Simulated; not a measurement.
# YRh3Si, r2SCAN: a self-consistent calculation at fixed positions

Program: an electronic-structure code (development build), plane waves with its own PAW datasets. The cell is a known structure type with other elements put in, at an estimated volume. It was generated, and needn't be a real material.

## Input

Lengths are in Å, energies in eV and positions fractional. Keys for the starting density, mixing and convergence are left out.

```yaml
crystal:
  lattice:
    - [4.297549, 0.0, 0.0]
    - [0.0, 4.297549, 0.0]
    - [0.0, 0.0, 4.297549]
  atoms:
    - { symbol: "Y", position: [0.0, 0.0, 0.0] }
    - { symbol: Rh, position: [0.0, 0.5, 0.5] }
    - { symbol: Rh, position: [0.5, 0.0, 0.5] }
    - { symbol: Rh, position: [0.5, 0.5, 0.0] }
    - { symbol: Si, position: [0.5, 0.5, 0.5] }
kpoints:
  mp_grid: { grid: [4, 4, 4], shift: [0.0, 0.0, 0.0] }
magnetization:
  spin_polarized: false
scf:
  occupations: { method: fermi_dirac }
  lower_state_search: "off"
hamiltonian:
  pseudopotentials: { kind: paw }
  xc: r2scan
basis:
  ecutwfc: 500
```

## Result

- Free energy: -23747.7536 eV per cell, -4749.5507 eV per atom (its zero depends on the PAW datasets)
- Energy extrapolated to zero smearing: -23747.7464 eV per cell
- Valence electrons: 66
- k-points at the start of the run: 10
- Spin: not polarised

Electrons near each atom are the smooth valence density's integral over a sphere (radii in Å: Y 1.40, Rh 1.40, Si 1.40). The spheres may overlap, only waves up to 11 Å⁻¹ are summed, and the values aren't ionic charges.

| Atom | Electrons |
|---|---|
| Y 1 | 8.83 |
| Rh 2 | 16.67 |
| Rh 3 | 16.67 |
| Rh 4 | 16.67 |
| Si 5 | 5.70 |

Long-wave Fourier components of the smooth valence density, as its integral over the cell times exp(-iG·r), in electrons:

| h k l | d, Å | Re | Im |
|---|---|---|---|
| 0 0 1 | 4.298 | -8.35 | 0.00 |
| 0 1 0 | 4.298 | -8.35 | 0.00 |
| 1 0 0 | 4.298 | -8.35 | 0.00 |
| 0 1 1 | 3.039 | -4.50 | 0.00 |
| 0 1 -1 | 3.039 | -4.50 | 0.00 |
| 1 0 1 | 3.039 | -4.50 | 0.00 |
| 1 0 -1 | 3.039 | -4.50 | 0.00 |
| 1 1 0 | 3.039 | -4.50 | 0.00 |
| 1 -1 0 | 3.039 | -4.50 | 0.00 |
| 1 1 1 | 2.481 | 30.2 | 0.00 |
| 1 1 -1 | 2.481 | 30.2 | 0.00 |
| 1 -1 1 | 2.481 | 30.2 | 0.00 |
| 1 -1 -1 | 2.481 | 30.2 | 0.00 |
| 0 0 2 | 2.149 | 25.7 | 0.00 |

This state isn't known to be the ground state.
